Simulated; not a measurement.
# Bi2O4BrEr, PBE: a self-consistent calculation at fixed positions

Program: an electronic-structure code (development build), plane waves with its own PAW datasets. The cell is strained, with displaced atoms. It was generated, and needn't be a real material.

## Input

Lengths are in Å, energies in eV and positions fractional. Keys for the starting density, mixing and convergence are left out.

```yaml
crystal:
  lattice:
    - [3.823436, -0.037738, 0.030745]
    - [-0.037738, 3.770461, 0.048102]
    - [0.07282, 0.113932, 8.762052]
  atoms:
    - { symbol: Bi, position: [0.493386, 0.500012, 0.730432] }
    - { symbol: Bi, position: [0.493142, 0.505109, 0.277184] }
    - { symbol: O, position: [0.505272, 0.998602, 0.84869] }
    - { symbol: O, position: [0.990913, 0.497474, 0.852052] }
    - { symbol: O, position: [0.497371, 0.008432, 0.149313] }
    - { symbol: O, position: [0.987648, 0.501257, 0.146312] }
    - { symbol: Br, position: [0.996411, 0.009423, 0.496992] }
    - { symbol: Er, position: [0.008822, 0.999793, 0.998136] }
kpoints:
  mp_grid: { grid: [5, 5, 2], shift: [0.5, 0.0, 0.0] }
magnetization:
  spin_polarized: false
scf:
  occupations: { method: fermi_dirac }
  lower_state_search: "off"
hamiltonian:
  pseudopotentials: { kind: paw }
  xc: pbe
basis:
  ecutwfc: 420
```

## Result

- Free energy: -41935.9080 eV per cell, -5241.9885 eV per atom (its zero depends on the PAW datasets)
- Energy extrapolated to zero smearing: -41935.6237 eV per cell
- Valence electrons: 83
- k-points at the start of the run: 26
- Spin: not polarised

Electrons near each atom are the smooth valence density's integral over a sphere (radii in Å: Bi 1.40, O 0.95, Br 1.40, Er 1.40). The spheres may overlap, only waves up to 11 Å⁻¹ are summed, and the values aren't ionic charges.

| Atom | Electrons |
|---|---|
| Bi 1 | 12.89 |
| Bi 2 | 12.82 |
| O 3 | 5.77 |
| O 4 | 5.75 |
| O 5 | 5.73 |
| O 6 | 5.72 |
| Br 7 | 6.12 |
| Er 8 | 20.20 |

Long-wave Fourier components of the smooth valence density, as its integral over the cell times exp(-iG·r), in electrons:

| h k l | d, Å | Re | Im |
|---|---|---|---|
| 0 0 1 | 8.759 | 24.2 | 0.28 |
| 0 0 2 | 4.380 | -4.28 | 1.46 |
| 1 0 0 | 3.822 | 1.35 | -0.88 |
| 0 1 0 | 3.769 | 1.39 | -0.17 |
| 1 0 1 | 3.525 | 15.0 | -0.35 |
| 0 1 1 | 3.495 | 15.0 | 0.09 |
| 1 0 -1 | 3.482 | 15.2 | -0.44 |
| 0 1 -1 | 3.430 | 14.6 | -0.03 |
| 0 0 3 | 2.920 | 1.34 | -0.42 |
| 1 0 2 | 2.904 | 31.6 | -0.52 |
| 0 1 2 | 2.894 | 30.7 | -0.55 |
| 1 0 -2 | 2.856 | 31.3 | -0.08 |
| 0 1 -2 | 2.821 | 30.4 | -0.05 |
| 1 -1 0 | 2.711 | 12.9 | -0.41 |

This state isn't known to be the ground state.
